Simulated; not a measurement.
# SnHfNi2, r2SCAN: a self-consistent calculation at fixed positions

Program: an electronic-structure code (development build), plane waves with its own PAW datasets. The cell is a known structure type with other elements put in, at an estimated volume. It was generated, and needn't be a real material.

## Input

Lengths are in Å, energies in eV and positions fractional. Keys for the starting density, mixing and convergence are left out.

```yaml
crystal:
  lattice:
    - [0.0, 3.160401, 3.160401]
    - [3.160401, 0.0, 3.160401]
    - [3.160401, 3.160401, 0.0]
  atoms:
    - { symbol: Sn, position: [0.5, 0.5, 0.5] }
    - { symbol: Hf, position: [0.0, 0.0, 0.0] }
    - { symbol: Ni, position: [0.25, 0.25, 0.25] }
    - { symbol: Ni, position: [0.75, 0.75, 0.75] }
kpoints:
  mp_grid: { grid: [5, 5, 5], shift: [0.0, 0.0, 0.0] }
magnetization:
  spin_polarized: false
scf:
  occupations: { method: tetrahedron }
  lower_state_search: "off"
hamiltonian:
  pseudopotentials: { kind: paw }
  xc: r2scan
basis:
  ecutwfc: 500
```

## Result

- Free energy: -33464.1288 eV per cell, -8366.0322 eV per atom (its zero depends on the PAW datasets)
- Valence electrons: 76
- k-points at the start of the run: 10
- Spin: not polarised

Electrons near each atom are the smooth valence density's integral over a sphere (radii in Å: Sn 1.40, Hf 1.40, Ni 1.38). The spheres may overlap, only waves up to 11 Å⁻¹ are summed, and the values aren't ionic charges.

| Atom | Electrons |
|---|---|
| Sn 1 | 12.44 |
| Hf 2 | 24.00 |
| Ni 3 | 17.84 |
| Ni 4 | 17.84 |

Long-wave Fourier components of the smooth valence density, as its integral over the cell times exp(-iG·r), in electrons:

| h k l | d, Å | Re | Im |
|---|---|---|---|
| 0 0 1 | 3.649 | 9.96 | 0.00 |
| 0 1 0 | 3.649 | 9.96 | 0.00 |
| 1 0 0 | 3.649 | 9.96 | 0.00 |
| 1 1 1 | 3.649 | 9.96 | 0.00 |
| 0 1 1 | 3.160 | -1.57 | 0.00 |
| 1 0 1 | 3.160 | -1.57 | 0.00 |
| 1 1 0 | 3.160 | -1.57 | 0.00 |
| 0 1 -1 | 2.235 | 42.5 | 0.00 |
| 1 0 -1 | 2.235 | 42.5 | 0.00 |
| 1 1 2 | 2.235 | 42.5 | 0.00 |
| 1 2 1 | 2.235 | 42.5 | 0.00 |
| 1 -1 0 | 2.235 | 42.5 | 0.00 |
| 2 1 1 | 2.235 | 42.5 | 0.00 |
| 0 1 2 | 1.906 | 6.56 | 0.00 |

This state isn't known to be the ground state.
